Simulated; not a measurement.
# HgNd, r2SCAN: a self-consistent calculation at fixed positions

Program: an electronic-structure code (development build), plane waves with its own PAW datasets. The cell is a known structure type with other elements put in, then strained and with its atoms displaced. It was generated, and needn't be a real material.

## Input

Lengths are in Å, energies in eV and positions fractional. Keys for the starting density, mixing and convergence are left out.

```yaml
crystal:
  lattice:
    - [3.383223, 0.00102, -0.017807]
    - [0.00102, 3.360113, 0.017163]
    - [-0.023596, 0.022743, 4.47725]
  atoms:
    - { symbol: Hg, position: [0.088202, 0.889608, 0.011327] }
    - { symbol: Nd, position: [0.412255, 0.453442, 0.580543] }
kpoints:
  mp_grid: { grid: [5, 5, 4], shift: [0.0, 0.5, 0.0] }
magnetization:
  spin_polarized: false
scf:
  occupations: { method: fermi_dirac }
  lower_state_search: standard
hamiltonian:
  pseudopotentials: { kind: paw }
  xc: r2scan
basis:
  ecutwfc: 500
```

## Result

- Free energy: -21170.4104 eV per cell, -10585.2052 eV per atom (its zero depends on the PAW datasets)
- Energy extrapolated to zero smearing: -21170.2469 eV per cell
- Valence electrons: 34
- k-points at the start of the run: 51
- Spin: not polarised

Electrons near each atom are the smooth valence density's integral over a sphere (radii in Å: Hg 1.40, Nd 1.40). The spheres may overlap, only waves up to 11 Å⁻¹ are summed, and the values aren't ionic charges.

| Atom | Electrons |
|---|---|
| Hg 1 | 18.81 |
| Nd 2 | 11.68 |

Long-wave Fourier components of the smooth valence density, as the integral over the cell of the density times exp(-iG·r), in electrons:

| h k l | d, Å | Re | Im |
|---|---|---|---|
| 0 0 1 | 4.477 | 7.60 | 3.53 |
| 1 0 0 | 3.383 | 5.32 | -11.2 |
| 0 1 0 | 3.360 | 3.41 | 6.63 |
| 1 0 -1 | 2.713 | 12.8 | -0.38 |
| 0 1 1 | 2.701 | 14.7 | 5.42 |
| 1 0 1 | 2.686 | 14.7 | -6.34 |
| 0 1 -1 | 2.674 | 12.0 | 11.7 |
| 1 1 0 | 2.385 | 12.9 | 4.85 |
| 1 -1 0 | 2.383 | 7.59 | -8.18 |
| 0 0 2 | 2.238 | 11.1 | -4.72 |
| 1 -1 -1 | 2.117 | 0.48 | -10.3 |
| 1 1 -1 | 2.105 | 7.32 | -1.87 |
| 1 1 1 | 2.105 | 4.84 | -0.65 |
| 1 -1 1 | 2.091 | -1.48 | -7.09 |

This state isn't known to be the ground state. Spin polarisation was switched off, and a magnetic state may lie much lower.
